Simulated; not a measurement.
# Br4Rb2I2Pd, PBE with spin-orbit coupling: a self-consistent calculation at fixed positions

Program: an electronic-structure code (development build), plane waves with its own PAW datasets. The cell is strained, with displaced atoms. It was generated, and needn't be a real material.

## Input

Lengths are in Å, energies in eV and positions fractional. Keys for the starting density, mixing and convergence are left out.

```yaml
crystal:
  lattice:
    - [-4.272201, 4.133992, 4.571528]
    - [4.112354, -4.177474, 4.46307]
    - [4.298626, 4.203899, -4.612056]
  atoms:
    - { symbol: Br, position: [0.214158, 0.210087, 0.41135] }
    - { symbol: Br, position: [0.216604, 0.806543, 0.003225] }
    - { symbol: Br, position: [0.792444, 0.797037, 0.597117] }
    - { symbol: Br, position: [0.791011, 0.207836, 0.008233] }
    - { symbol: Rb, position: [0.249423, 0.753317, 0.497888] }
    - { symbol: Rb, position: [0.736338, 0.24178, 0.485054] }
    - { symbol: I, position: [0.342448, 0.353096, 0.007035] }
    - { symbol: I, position: [0.651982, 0.661301, 0.00518] }
    - { symbol: Pd, position: [0.999128, 0.000152, 0.004251] }
kpoints:
  mp_grid: { grid: [3, 3, 3], shift: [0.5, 0.5, 0.0] }
magnetization:
  noncollinear: true
  spin_orbit: true
scf:
  occupations: { method: gaussian, width: 0.1749 }
hamiltonian:
  pseudopotentials: { kind: paw_fr }
  xc: pbe
basis:
  ecutwfc: 420
```

## Result

- Free energy: -39684.9141 eV per cell, -4409.4349 eV per atom (its zero depends on the PAW datasets)
- Energy extrapolated to zero smearing: -39684.9139 eV per cell
- Valence electrons: 98
- k-points at the start of the run: 14
- Spin: spinor wavefunctions, with every site's spin moment under 0.01 μB

Electrons near each atom are the smooth valence density's integral over a sphere (radii in Å: Br 1.40, Rb 1.40, I 1.40, Pd 1.40). The spheres may overlap, only waves up to 11 Å⁻¹ are summed, and the values aren't ionic charges.

| Atom | Electrons |
|---|---|
| Br 1 | 6.11 |
| Br 2 | 6.10 |
| Br 3 | 6.11 |
| Br 4 | 6.09 |
| Rb 5 | 7.43 |
| Rb 6 | 7.43 |
| I 7 | 15.02 |
| I 8 | 15.02 |
| Pd 9 | 17.37 |

Long-wave Fourier components of the smooth valence density, as its integral over the cell times exp(-iG·r), in electrons:

| h k l | d, Å | Re | Im |
|---|---|---|---|
| 1 0 -1 | 6.264 | 5.87 | -0.36 |
| 0 1 -1 | 6.155 | 6.66 | 0.50 |
| 1 0 0 | 6.097 | 4.23 | -0.35 |
| 0 1 0 | 6.047 | 6.38 | 0.51 |
| 0 0 1 | 5.938 | 32.9 | -2.45 |
| 1 -1 0 | 5.902 | 32.5 | 1.33 |
| 1 1 -1 | 4.515 | 11.6 | -0.19 |
| 1 -1 -1 | 4.204 | 35.6 | 2.08 |
| 1 -1 1 | 4.169 | 35.4 | 1.58 |
| 1 1 -2 | 3.650 | 16.2 | -0.19 |
| 2 0 -1 | 3.618 | 15.3 | 0.20 |
| 0 2 -1 | 3.555 | 16.0 | 0.73 |
| 1 1 0 | 3.540 | 15.4 | 0.67 |
| 1 0 -2 | 3.518 | -3.73 | -0.56 |

This state isn't known to be the ground state.
